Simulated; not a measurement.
# Au2Sb4Gd2, PBE: a self-consistent calculation at fixed positions

Program: an electronic-structure code (development build), plane waves with its own PAW datasets. The cell is a known structure type with other elements put in, at an estimated volume. It was generated, and needn't be a real material.

## Input

Lengths are in Å, energies in eV and positions fractional. Keys for the starting density, mixing and convergence are left out.

```yaml
crystal:
  lattice:
    - [4.36136544, 0.0, 0.0]
    - [0.0, 4.36136544, 0.0]
    - [0.0, 0.0, 10.25648467]
  atoms:
    - { symbol: Au, position: [0.75, 0.25, 0.0] }
    - { symbol: Au, position: [0.25, 0.75, 0.0] }
    - { symbol: Sb, position: [0.25, 0.25, 0.1694] }
    - { symbol: Sb, position: [0.75, 0.75, 0.8306] }
    - { symbol: Gd, position: [0.25, 0.25, 0.75315], spin: 7.0 }
    - { symbol: Gd, position: [0.75, 0.75, 0.24685], spin: -7.0 }
    - { symbol: Sb, position: [0.75, 0.25, 0.5] }
    - { symbol: Sb, position: [0.25, 0.75, 0.5] }
kpoints:
  mp_grid: { grid: [4, 4, 2], shift: [0.5, 0.5, 0.5] }
magnetization:
  spin_polarized: true
scf:
  occupations: { method: gaussian, width: 0.011 }
hamiltonian:
  pseudopotentials: { kind: paw }
  xc: pbe
basis:
  ecutwfc: 420
```

## Result

- Free energy: -70906.2605 eV per cell, -8863.2826 eV per atom (its zero depends on the PAW datasets)
- Energy extrapolated to zero smearing: -70906.2605 eV per cell
- Valence electrons: 134
- k-points at the start of the run: 3
- Spin: collinear
- Total spin moment of the cell: about 0.0 μB

Electrons near each atom are the smooth valence density's integral over a sphere (radii in Å: Au 1.40, Sb 1.40, Gd 1.40). The spheres may overlap, only waves up to 11 Å⁻¹ are summed, and the values aren't ionic charges. The spin moments are the program's own, from other spheres that don't overlap.

| Atom | Electrons | Spin moment, μB |
|---|---|---|
| Au 1 | 17.95 | 0.00 |
| Au 2 | 17.95 | 0.00 |
| Sb 3 | 13.26 | 0.01 |
| Sb 4 | 13.26 | -0.01 |
| Gd 5 | 15.70 | 6.92 |
| Gd 6 | 15.70 | -6.92 |
| Sb 7 | 13.08 | 0.00 |
| Sb 8 | 13.08 | 0.00 |

Long-wave Fourier components of the smooth valence density, as its integral over the cell times exp(-iG·r), in electrons:

| h k l | d, Å | Re | Im |
|---|---|---|---|
| 0 0 1 | 10.257 | 22.4 | 0.00 |
| 0 0 2 | 5.128 | 14.4 | 0.00 |
| 0 1 1 | 4.014 | 6.49 | 0.00 |
| 0 1 -1 | 4.014 | -6.49 | 0.00 |
| 1 0 1 | 4.014 | 6.49 | 0.00 |
| 1 0 -1 | 4.014 | -6.49 | 0.00 |
| 0 0 3 | 3.419 | -14.5 | 0.00 |
| 0 1 2 | 3.322 | -15.4 | 0.00 |
| 0 1 -2 | 3.322 | 15.4 | 0.00 |
| 1 0 2 | 3.322 | -15.4 | 0.00 |
| 1 0 -2 | 3.322 | 15.4 | 0.00 |
| 1 1 0 | 3.084 | 2.84 | 0.00 |
| 1 -1 0 | 3.084 | -2.84 | 0.00 |
| 1 1 1 | 2.953 | -3.31 | 0.00 |

This state isn't known to be the ground state.
